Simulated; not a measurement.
# O8Bi2Re2, PBE: a self-consistent calculation at fixed positions

Program: an electronic-structure code (development build), plane waves with its own PAW datasets. The cell is a known structure type with other elements put in, then strained and with its atoms displaced. It was generated, and needn't be a real material.

## Input

Lengths are in Å, energies in eV and positions fractional. Keys for the starting density, mixing and convergence are left out.

```yaml
crystal:
  lattice:
    - [5.20547, 3.196168, 0.026416]
    - [5.352091, -3.436756, -0.027326]
    - [0.181327, -0.047603, -5.064854]
  atoms:
    - { symbol: O, position: [0.132151, 0.118213, 0.229528] }
    - { symbol: O, position: [0.884661, 0.874273, 0.788228] }
    - { symbol: Bi, position: [0.254324, 0.269431, 0.486279] }
    - { symbol: Bi, position: [0.762085, 0.739776, 0.498791] }
    - { symbol: O, position: [0.358491, 0.9372, 0.690328] }
    - { symbol: O, position: [0.09048, 0.61358, 0.290002] }
    - { symbol: O, position: [0.624419, 0.084168, 0.295714] }
    - { symbol: O, position: [0.918795, 0.376755, 0.714782] }
    - { symbol: O, position: [0.421816, 0.412074, 0.763426] }
    - { symbol: O, position: [0.591184, 0.585699, 0.24644] }
    - { symbol: Re, position: [0.777932, 0.229894, 0.978768] }
    - { symbol: Re, position: [0.236359, 0.772376, 0.99692] }
kpoints:
  mp_grid: { grid: [3, 3, 4], shift: [0.5, 0.0, 0.5] }
magnetization:
  spin_polarized: false
scf:
  occupations: { method: fermi_dirac }
  lower_state_search: "off"
hamiltonian:
  pseudopotentials: { kind: paw }
  xc: pbe
basis:
  ecutwfc: 420
```

## Result

- Free energy: -51055.8458 eV per cell, -4254.6538 eV per atom (its zero depends on the PAW datasets)
- Energy extrapolated to zero smearing: -51055.6885 eV per cell
- Valence electrons: 108
- k-points at the start of the run: 18
- Spin: not polarised

Electrons near each atom are the smooth valence density's integral over a sphere (radii in Å: O 0.95, Bi 1.40, Re 1.40). The spheres may overlap, only waves up to 11 Å⁻¹ are summed, and the values aren't ionic charges.

| Atom | Electrons |
|---|---|
| O 1 | 5.61 |
| O 2 | 5.61 |
| Bi 3 | 13.07 |
| Bi 4 | 13.00 |
| O 5 | 5.59 |
| O 6 | 5.68 |
| O 7 | 5.60 |
| O 8 | 5.66 |
| O 9 | 5.52 |
| O 10 | 5.50 |
| Re 11 | 13.11 |
| Re 12 | 13.02 |

Long-wave Fourier components of the smooth valence density, as its integral over the cell times exp(-iG·r), in electrons:

| h k l | d, Å | Re | Im |
|---|---|---|---|
| 0 1 0 | 5.726 | 1.33 | -0.74 |
| 1 0 0 | 5.502 | 4.08 | -0.89 |
| 1 1 0 | 5.271 | 0.00 | 0.46 |
| 0 0 1 | 5.064 | -3.15 | 0.41 |
| 0 1 1 | 3.858 | 5.27 | 0.64 |
| 1 0 1 | 3.735 | 1.52 | 1.49 |
| 0 1 -1 | 3.732 | 2.95 | -0.28 |
| 1 1 1 | 3.718 | 39.7 | 1.38 |
| 1 0 -1 | 3.718 | 4.71 | -0.48 |
| 1 1 -1 | 3.589 | 38.5 | -4.17 |
| 1 -1 0 | 3.314 | 1.02 | -1.44 |
| 1 2 0 | 3.163 | -3.03 | -0.70 |
| 2 1 0 | 3.050 | -5.46 | -0.08 |
| 0 2 0 | 2.863 | -19.1 | 0.45 |

This state isn't known to be the ground state.
